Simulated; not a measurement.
# CaHg, a composed functional: a self-consistent calculation at fixed positions

Program: an electronic-structure code (development build), plane waves with its own PAW datasets. The cell is a known structure type with other elements put in, then strained and with its atoms displaced. It was generated, and needn't be a real material.

## Input

Lengths are in Å, energies in eV and positions fractional. Keys for the starting density, mixing and convergence are left out.

```yaml
crystal:
  lattice:
    - [3.613986, -0.159012, -0.013544]
    - [-0.159012, 3.744831, 0.049514]
    - [-0.013544, 0.049514, 3.639003]
  atoms:
    - { symbol: Ca, position: [0.52014, 0.513444, 0.500963] }
    - { symbol: Hg, position: [0.993195, 0.017852, 0.011203] }
kpoints:
  mp_grid: { grid: [3, 3, 3], shift: [0, 0, 0] }
magnetization:
  spin_polarized: false
scf:
  occupations: { method: cold, width: 0.04 }
hamiltonian:
  pseudopotentials: { kind: paw }
  xc: { preset: r2scan0, exx: 0.36 }
basis:
  ecutwfc: 500
```

## Result

The hybrid ran on the mesh above. Its free energy and density were then corrected to a 5×5×5 mesh, by adding the change that an r2SCAN run showed between the two meshes.

- Free energy: -15646.1905 eV per cell, -7823.0953 eV per atom (its zero depends on the PAW datasets)
- Valence electrons: 30
- k-points at the start of the run: 14
- Spin: not polarised

Electrons near each atom are the smooth valence density's integral over a sphere (radii in Å: Ca 1.40, Hg 1.40). The spheres may overlap, only waves up to 11 Å⁻¹ are summed, and the values aren't ionic charges.

| Atom | Electrons |
|---|---|
| Ca 1 | 8.43 |
| Hg 2 | 18.70 |

Long-wave Fourier components of the smooth valence density, as its integral over the cell times exp(-iG·r), in electrons:

| h k l | d, Å | Re | Im |
|---|---|---|---|
| 0 1 0 | 3.733 | 8.01 | -1.08 |
| 0 0 1 | 3.638 | 7.99 | -0.98 |
| 1 0 0 | 3.604 | 8.02 | 1.43 |
| 1 -1 0 | 2.712 | 16.3 | 1.55 |
| 0 1 1 | 2.640 | 15.8 | -2.45 |
| 0 1 -1 | 2.572 | 15.6 | -0.82 |
| 1 0 -1 | 2.568 | 15.5 | 0.64 |
| 1 0 1 | 2.553 | 15.5 | -0.93 |
| 1 1 0 | 2.488 | 14.9 | -1.69 |
| 1 -1 -1 | 2.199 | 4.50 | 2.13 |
| 1 -1 1 | 2.150 | 4.55 | 0.92 |
| 1 1 1 | 2.067 | 4.30 | -0.31 |
| 1 1 -1 | 2.041 | 4.29 | 0.77 |
| 0 2 0 | 1.867 | 9.91 | -2.08 |

This state isn't known to be the ground state.
